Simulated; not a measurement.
# HfCo2Sn, a composed functional: a self-consistent calculation at fixed positions

Program: an electronic-structure code (development build), plane waves with its own PAW datasets. The cell is strained, with displaced atoms. It was generated, and needn't be a real material.

## Input

Lengths are in Å, energies in eV and positions fractional. Keys for the starting density, mixing and convergence are left out.

```yaml
crystal:
  lattice:
    - [-0.05435, 3.126861, 3.209573]
    - [3.141272, 0.009788, 3.145434]
    - [3.080916, 3.002365, 0.070145]
  atoms:
    - { symbol: Hf, position: [0.058663, 0.038348, 0.937722], spin: 0.0 }
    - { symbol: Co, position: [0.34119, 0.271358, 0.16935], spin: 3.0 }
    - { symbol: Co, position: [0.756826, 0.699565, 0.768877], spin: -3.0 }
    - { symbol: Sn, position: [0.538033, 0.440637, 0.528084], spin: 0.0 }
kpoints:
  mp_grid: { grid: [5, 5, 5], shift: [0, 0, 0] }
magnetization:
  spin_polarized: true
scf:
  occupations: { method: fermi_dirac }
hamiltonian:
  pseudopotentials: { kind: paw }
  xc:
    exchange: pbe
    correlation: pbe
    exx: { coeff: 0.308, omega: 0.183 }
basis:
  ecutwfc: 420
```

## Result

- Free energy: -31999.0307 eV per cell, -7999.7577 eV per atom (its zero depends on the PAW datasets)
- Energy extrapolated to zero smearing: -31999.0144 eV per cell
- Valence electrons: 74
- k-points at the start of the run: 63
- Spin: collinear
- Total spin moment of the cell: about 2.3 μB

Electrons near each atom are the smooth valence density's integral over a sphere (radii in Å: Hf 1.40, Co 1.39, Sn 1.40). The spheres may overlap, only waves up to 11 Å⁻¹ are summed, and the values aren't ionic charges. The spin moments are the program's own, from other spheres that don't overlap.

| Atom | Electrons | Spin moment, μB |
|---|---|---|
| Hf 1 | 24.18 | -0.23 |
| Co 2 | 17.07 | 1.55 |
| Co 3 | 16.98 | 1.55 |
| Sn 4 | 12.72 | 0.00 |

Long-wave Fourier components of the smooth valence density, as the integral over the cell of the density times exp(-iG·r), in electrons:

| h k l | d, Å | Re | Im |
|---|---|---|---|
| 1 0 0 | 3.689 | 2.00 | -2.59 |
| 1 1 1 | 3.603 | 14.4 | -3.91 |
| 0 1 0 | 3.587 | 3.83 | -8.64 |
| 0 0 1 | 3.495 | 16.8 | 10.5 |
| 1 1 0 | 3.140 | 0.76 | -4.24 |
| 0 1 1 | 3.137 | 1.26 | -2.97 |
| 1 0 1 | 3.056 | -0.20 | -0.05 |
| 2 1 1 | 2.239 | 35.1 | -15.4 |
| 1 -1 0 | 2.231 | 37.6 | -13.3 |
| 1 2 1 | 2.223 | 36.9 | -2.73 |
| 1 0 -1 | 2.216 | 31.0 | -18.1 |
| 1 1 2 | 2.149 | 38.4 | 4.49 |
| 0 1 -1 | 2.144 | 32.7 | -6.52 |
| 2 1 0 | 1.917 | 12.5 | -15.4 |

This state isn't known to be the ground state.
